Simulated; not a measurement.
# Se2Na4, BLYP: a self-consistent calculation at fixed positions

Program: an electronic-structure code (development build), plane waves with its own PAW datasets. The cell is a known structure type with other elements put in, at an estimated volume, with no exact symmetry. It was generated, and needn't be a real material.

## Input

Lengths are in Å, energies in eV and positions fractional. Keys for the starting density, mixing and convergence are left out.

```yaml
crystal:
  lattice:
    - [-3.57988407, 0.03592013, 3.46241962]
    - [3.50662047, 0.00389675, 3.38915603]
    - [-0.03202338, 6.98056996, 0.03981688]
  atoms:
    - { symbol: Se, position: [0.96454, 0.933138, 0.96206] }
    - { symbol: Se, position: [0.530191, 0.479296, 0.45814] }
    - { symbol: Na, position: [0.911781, 0.470687, 0.190793] }
    - { symbol: Na, position: [0.474186, 0.914404, 0.727187] }
    - { symbol: Na, position: [0.060604, 0.569839, 0.793431] }
    - { symbol: Na, position: [0.502733, 0.974705, 0.268327] }
kpoints:
  mp_grid: { grid: [4, 4, 3], shift: [0.5, 0.0, 0.0] }
magnetization:
  spin_polarized: false
scf:
  occupations: { method: gaussian, width: 0.0124 }
  lower_state_search: "off"
hamiltonian:
  pseudopotentials: { kind: paw }
  xc: blyp
basis:
  ecutwfc: 420
```

## Result

- Free energy: -16923.1111 eV per cell, -2820.5185 eV per atom (its zero depends on the PAW datasets)
- Energy extrapolated to zero smearing: -16923.1111 eV per cell
- Valence electrons: 68
- k-points at the start of the run: 24
- Spin: not polarised

Electrons near each atom are the smooth valence density's integral over a sphere (radii in Å: Se 1.40, Na 1.40). The spheres may overlap, only waves up to 11 Å⁻¹ are summed, and the values aren't ionic charges.

| Atom | Electrons |
|---|---|
| Se 1 | 15.14 |
| Se 2 | 15.04 |
| Na 3 | 8.35 |
| Na 4 | 8.26 |
| Na 5 | 8.58 |
| Na 6 | 8.29 |

Long-wave Fourier components of the smooth valence density, as its integral over the cell times exp(-iG·r), in electrons:

| h k l | d, Å | Re | Im |
|---|---|---|---|
| 0 0 1 | 6.980 | 3.12 | -0.16 |
| 1 0 0 | 4.977 | -1.68 | 5.85 |
| 0 1 0 | 4.874 | -1.41 | 10.9 |
| 1 0 1 | 4.080 | 38.2 | 8.47 |
| 1 0 -1 | 4.025 | 23.1 | -5.92 |
| 0 1 1 | 4.000 | 9.23 | 12.0 |
| 0 1 -1 | 3.993 | 26.2 | 0.93 |
| 1 -1 0 | 3.543 | -3.72 | -5.34 |
| 0 0 2 | 3.490 | -3.66 | 10.1 |
| 1 1 0 | 3.425 | -0.80 | 1.33 |
| 1 -1 1 | 3.170 | -5.63 | -0.67 |
| 1 -1 -1 | 3.148 | 1.54 | 0.09 |
| 1 1 1 | 3.089 | -11.0 | 8.54 |
| 1 1 -1 | 3.061 | 3.75 | 6.56 |

This state isn't known to be the ground state.
